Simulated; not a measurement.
# In4Ba, PBEsol: a self-consistent calculation at fixed positions

Program: an electronic-structure code (development build), plane waves with its own PAW datasets. The cell is a known structure type with other elements put in, at an estimated volume, with no exact symmetry. It was generated, and needn't be a real material.

## Input

Lengths are in Å, energies in eV and positions fractional. Keys for the starting density, mixing and convergence are left out.

```yaml
crystal:
  lattice:
    - [-0.05481278, 5.1014703, 0.18362496]
    - [5.01089851, -0.05481278, 0.15252899]
    - [2.2972499, 2.30567695, -5.77094719]
  atoms:
    - { symbol: In, position: [0.790287, 0.266315, 0.47674] }
    - { symbol: In, position: [0.282576, 0.691997, 0.48775] }
    - { symbol: In, position: [0.398451, 0.398143, 0.200806] }
    - { symbol: In, position: [0.586941, 0.612206, 0.756135] }
    - { symbol: Ba, position: [0.984375, 0.994929, 0.014647] }
kpoints:
  mp_grid: { grid: [4, 4, 3], shift: [0.5, 0.0, 0.0] }
magnetization:
  spin_polarized: false
scf:
  occupations: { method: fermi_dirac }
  lower_state_search: "off"
hamiltonian:
  pseudopotentials: { kind: paw }
  xc: pbesol
basis:
  ecutwfc: 420
```

## Result

- Free energy: -27965.5908 eV per cell, -5593.1182 eV per atom (its zero depends on the PAW datasets)
- Energy extrapolated to zero smearing: -27965.5613 eV per cell
- Valence electrons: 62
- k-points at the start of the run: 24
- Spin: not polarised

Electrons near each atom are the smooth valence density's integral over a sphere (radii in Å: In 1.40, Ba 1.40). The spheres may overlap, only waves up to 11 Å⁻¹ are summed, and the values aren't ionic charges.

| Atom | Electrons |
|---|---|
| In 1 | 11.45 |
| In 2 | 11.53 |
| In 3 | 11.60 |
| In 4 | 11.60 |
| Ba 5 | 7.34 |

Long-wave Fourier components of the smooth valence density, as its integral over the cell times exp(-iG·r), in electrons:

| h k l | d, Å | Re | Im |
|---|---|---|---|
| 0 0 1 | 5.919 | -11.0 | -2.62 |
| 1 0 0 | 4.806 | -10.4 | -0.27 |
| 0 1 0 | 4.714 | -14.5 | 0.09 |
| 1 0 1 | 4.556 | -7.57 | -2.49 |
| 0 1 1 | 4.509 | -5.26 | -0.96 |
| 1 -1 0 | 3.614 | 5.85 | 7.70 |
| 1 1 1 | 3.524 | 4.37 | 2.46 |
| 1 0 -1 | 3.236 | 9.45 | 0.47 |
| 0 1 -1 | 3.196 | 15.5 | -0.72 |
| 1 1 0 | 3.163 | 23.7 | -0.95 |
| 1 -1 -1 | 3.094 | 21.0 | -6.58 |
| 1 -1 1 | 3.074 | 19.4 | -3.46 |
| 1 0 2 | 3.013 | 11.2 | 2.51 |
| 0 1 2 | 3.009 | 8.76 | 0.49 |

This state isn't known to be the ground state.
